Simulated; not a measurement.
# Ba2S2Co2, PBE with spin-orbit coupling: a self-consistent calculation at fixed positions

Program: an electronic-structure code (development build), plane waves with its own PAW datasets. The cell is a known structure type with other elements put in, at an estimated volume. It was generated, and needn't be a real material.

## Input

Lengths are in Å, energies in eV and positions fractional. Keys for the starting density, mixing and convergence are left out.

```yaml
crystal:
  lattice:
    - [2.20052912, 3.81142518, 0.0]
    - [-2.20052912, 3.81142518, 0.0]
    - [0.0, 0.0, 9.71403167]
  atoms:
    - { symbol: Ba, position: [0.0, 0.0, 0.0] }
    - { symbol: Ba, position: [0.0, 0.0, 0.5] }
    - { symbol: S, position: [0.3333, 0.3334, 0.25] }
    - { symbol: S, position: [0.6666, 0.6667, 0.75] }
    - { symbol: Co, position: [0.3333, 0.3334, 0.75], spin: 3, spin_axis: [-0.80132, -0.3806, -0.46155] }
    - { symbol: Co, position: [0.6666, 0.6667, 0.25], spin: 3, spin_axis: [-0.80132, -0.3806, -0.46155] }
kpoints:
  mp_grid: { grid: [5, 5, 2], shift: [0.0, 0.0, 0.0] }
magnetization:
  noncollinear: true
  spin_orbit: true
scf:
  occupations: { method: methfessel_paxton, width: 0.0302 }
hamiltonian:
  pseudopotentials: { kind: paw_fr }
  xc: pbe
basis:
  ecutwfc: 420
```

## Result

- Free energy: -23968.7371 eV per cell, -3994.7895 eV per atom (its zero depends on the PAW datasets)
- Energy extrapolated to zero smearing: -23968.7372 eV per cell
- Valence electrons: 66
- k-points at the start of the run: 50
- Spin: spinor wavefunctions
- Total spin moment of the cell: about (-0.1, -0.1, -2.1) μB

Electrons near each atom are the smooth valence density's integral over a sphere (radii in Å: Ba 1.40, S 1.32, Co 1.39). The spheres may overlap, only waves up to 11 Å⁻¹ are summed, and the values aren't ionic charges. The spin moments are the program's own, under a smooth weight round each atom that overlaps its neighbours', so an atom can show some of a neighbour's spin and they needn't add up to the total.

| Atom | Electrons | Spin moment (x, y, z), μB |
|---|---|---|
| Ba 1 | 7.35 | 0.00, 0.00, 0.05 |
| Ba 2 | 7.35 | 0.00, 0.00, 0.05 |
| S 3 | 5.24 | 0.00, 0.00, -0.03 |
| S 4 | 5.24 | 0.00, 0.00, -0.03 |
| Co 5 | 16.24 | -0.08, -0.04, -1.27 |
| Co 6 | 16.24 | -0.07, -0.03, -1.27 |

Long-wave Fourier components of the smooth valence density, as its integral over the cell times exp(-iG·r), in electrons:

| h k l | d, Å | Re | Im |
|---|---|---|---|
| 0 0 2 | 4.857 | -26.4 | 0.00 |
| 0 1 0 | 3.811 | -7.85 | 0.01 |
| 1 0 0 | 3.811 | -7.85 | -0.01 |
| 1 1 0 | 3.811 | -7.84 | 0.00 |
| 0 1 1 | 3.548 | 17.8 | -0.01 |
| 0 1 -1 | 3.548 | -17.8 | 0.01 |
| 1 0 1 | 3.548 | 17.8 | 0.01 |
| 1 0 -1 | 3.548 | -17.8 | -0.01 |
| 1 1 1 | 3.548 | -17.8 | 0.00 |
| 1 1 -1 | 3.548 | 17.8 | 0.00 |
| 0 1 2 | 2.998 | 22.0 | 0.00 |
| 0 1 -2 | 2.998 | 22.0 | 0.00 |
| 1 0 2 | 2.998 | 22.0 | 0.00 |
| 1 0 -2 | 2.998 | 22.0 | 0.00 |

A later search on this cell and these settings reached a state 1.2 meV per atom lower, so the state above isn't the ground state.
